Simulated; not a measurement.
# Sr2F2Bi2S4, PBE: a self-consistent calculation at fixed positions

Program: an electronic-structure code (development build), plane waves with its own PAW datasets. The cell is strained, with displaced atoms. It was generated, and needn't be a real material.

## Input

Lengths are in Å, energies in eV and positions fractional. Keys for the starting density, mixing and convergence are left out.

```yaml
crystal:
  lattice:
    - [4.19287, 0.054298, -0.065106]
    - [0.054298, 4.246802, -0.124197]
    - [-0.220488, -0.420607, 13.596611]
  atoms:
    - { symbol: Sr, position: [0.216978, 0.248475, 0.110322] }
    - { symbol: Sr, position: [0.771602, 0.799447, 0.901877] }
    - { symbol: F, position: [0.759817, 0.2388, 0.000731] }
    - { symbol: F, position: [0.293304, 0.746873, 0.994763] }
    - { symbol: Bi, position: [0.240671, 0.257592, 0.628152] }
    - { symbol: Bi, position: [0.725359, 0.766842, 0.373506] }
    - { symbol: S, position: [0.197569, 0.255458, 0.381553] }
    - { symbol: S, position: [0.699682, 0.75573, 0.632208] }
    - { symbol: S, position: [0.264462, 0.230831, 0.818494] }
    - { symbol: S, position: [0.736119, 0.770519, 0.183671] }
kpoints:
  mp_grid: { grid: [4, 4, 2], shift: [0.5, 0.0, 0.5] }
magnetization:
  spin_polarized: false
scf:
  occupations: { method: fermi_dirac }
  lower_state_search: "off"
hamiltonian:
  pseudopotentials: { kind: paw }
  xc: pbe
basis:
  ecutwfc: 420
```

## Result

- Free energy: -37118.0662 eV per cell, -3711.8066 eV per atom (its zero depends on the PAW datasets)
- Energy extrapolated to zero smearing: -37118.0581 eV per cell
- Valence electrons: 88
- k-points at the start of the run: 16
- Spin: not polarised

Electrons near each atom are the smooth valence density's integral over a sphere (radii in Å: Sr 1.40, F 0.96, Bi 1.40, S 1.32). The spheres may overlap, only waves up to 11 Å⁻¹ are summed, and the values aren't ionic charges.

| Atom | Electrons |
|---|---|
| Sr 1 | 7.99 |
| Sr 2 | 8.08 |
| F 3 | 6.73 |
| F 4 | 6.71 |
| Bi 5 | 12.59 |
| Bi 6 | 12.58 |
| S 7 | 5.17 |
| S 8 | 5.16 |
| S 9 | 5.27 |
| S 10 | 5.30 |

Long-wave Fourier components of the smooth valence density, as the integral over the cell of the density times exp(-iG·r), in electrons:

| h k l | d, Å | Re | Im |
|---|---|---|---|
| 0 0 1 | 13.574 | 5.53 | 0.09 |
| 0 0 2 | 6.787 | 9.97 | 0.19 |
| 0 0 3 | 4.525 | 21.1 | 0.34 |
| 0 1 0 | 4.240 | 3.97 | -0.31 |
| 1 0 0 | 4.190 | -0.80 | 0.21 |
| 0 1 -1 | 4.117 | -6.59 | 0.12 |
| 1 0 -1 | 4.039 | -8.44 | 1.36 |
| 0 1 1 | 3.980 | 10.2 | 0.33 |
| 1 0 1 | 3.970 | 9.62 | 0.13 |
| 0 1 -2 | 3.696 | 17.9 | -2.49 |
| 1 0 -2 | 3.615 | 16.7 | 0.93 |
| 1 0 2 | 3.518 | -16.9 | 0.30 |
| 0 1 2 | 3.503 | -16.9 | 2.96 |
| 0 0 4 | 3.393 | -21.7 | 3.49 |

This state isn't known to be the ground state.
